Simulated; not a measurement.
# Pd2Si2Th, a composed functional: a self-consistent calculation at fixed positions

Program: an electronic-structure code (development build), plane waves with its own PAW datasets. The cell is disordered. It was generated, and needn't be a real material.

## Input

Lengths are in Å, energies in eV and positions fractional. Keys for the starting density, mixing and convergence are left out.

```yaml
crystal:
  lattice:
    - [4.919678, 0.59848, -0.685267]
    - [-0.340072, 3.724919, -0.385558]
    - [-0.709169, 0.123897, 5.304251]
  atoms:
    - { symbol: Pd, position: [0.850773, 0.635899, 0.170817] }
    - { symbol: Pd, position: [0.54394, 0.55103, 0.442214] }
    - { symbol: Si, position: [0.156934, 0.507406, 0.5576] }
    - { symbol: Si, position: [0.354207, 0.561027, 0.982164] }
    - { symbol: Th, position: [0.917365, 0.066736, 0.790531] }
kpoints:
  mp_grid: { grid: [4, 5, 4], shift: [0.0, 0.0, 0.0] }
magnetization:
  spin_polarized: false
scf:
  occupations: { method: tetrahedron }
  lower_state_search: "off"
hamiltonian:
  pseudopotentials: { kind: paw }
  xc: { exchange: r2scan, correlation: pbe }
basis:
  ecutwfc: 500
```

## Result

- Free energy: -28490.5983 eV per cell, -5698.1197 eV per atom (its zero depends on the PAW datasets)
- Valence electrons: 56
- k-points at the start of the run: 42
- Spin: not polarised

Electrons near each atom are the smooth valence density's integral over a sphere (radii in Å: Pd 1.40, Si 1.40, Th 1.40). The spheres may overlap, only waves up to 11 Å⁻¹ are summed, and the values aren't ionic charges.

| Atom | Electrons |
|---|---|
| Pd 1 | 17.67 |
| Pd 2 | 17.69 |
| Si 3 | 4.17 |
| Si 4 | 3.69 |
| Th 5 | 8.77 |

Long-wave Fourier components of the smooth valence density, as its integral over the cell times exp(-iG·r), in electrons:

| h k l | d, Å | Re | Im |
|---|---|---|---|
| 0 0 1 | 5.156 | -4.93 | -10.1 |
| 1 0 0 | 4.825 | 0.77 | 15.8 |
| 1 0 -1 | 4.097 | 6.51 | -0.48 |
| 0 1 0 | 3.751 | -20.1 | 12.9 |
| 1 0 1 | 3.138 | 22.1 | 3.71 |
| 0 1 -1 | 3.119 | -2.95 | -13.2 |
| 1 1 0 | 3.001 | 2.04 | -5.72 |
| 0 1 1 | 2.954 | 17.7 | 13.9 |
| 1 -1 0 | 2.923 | 15.6 | -6.07 |
| 1 1 -1 | 2.866 | -8.24 | -4.42 |
| 1 -1 -1 | 2.676 | 3.73 | -0.41 |
| 0 0 2 | 2.578 | 0.80 | -0.80 |
| 1 0 -2 | 2.570 | -17.0 | 6.45 |
| 2 0 -1 | 2.444 | -13.3 | 9.77 |

This state isn't known to be the ground state.
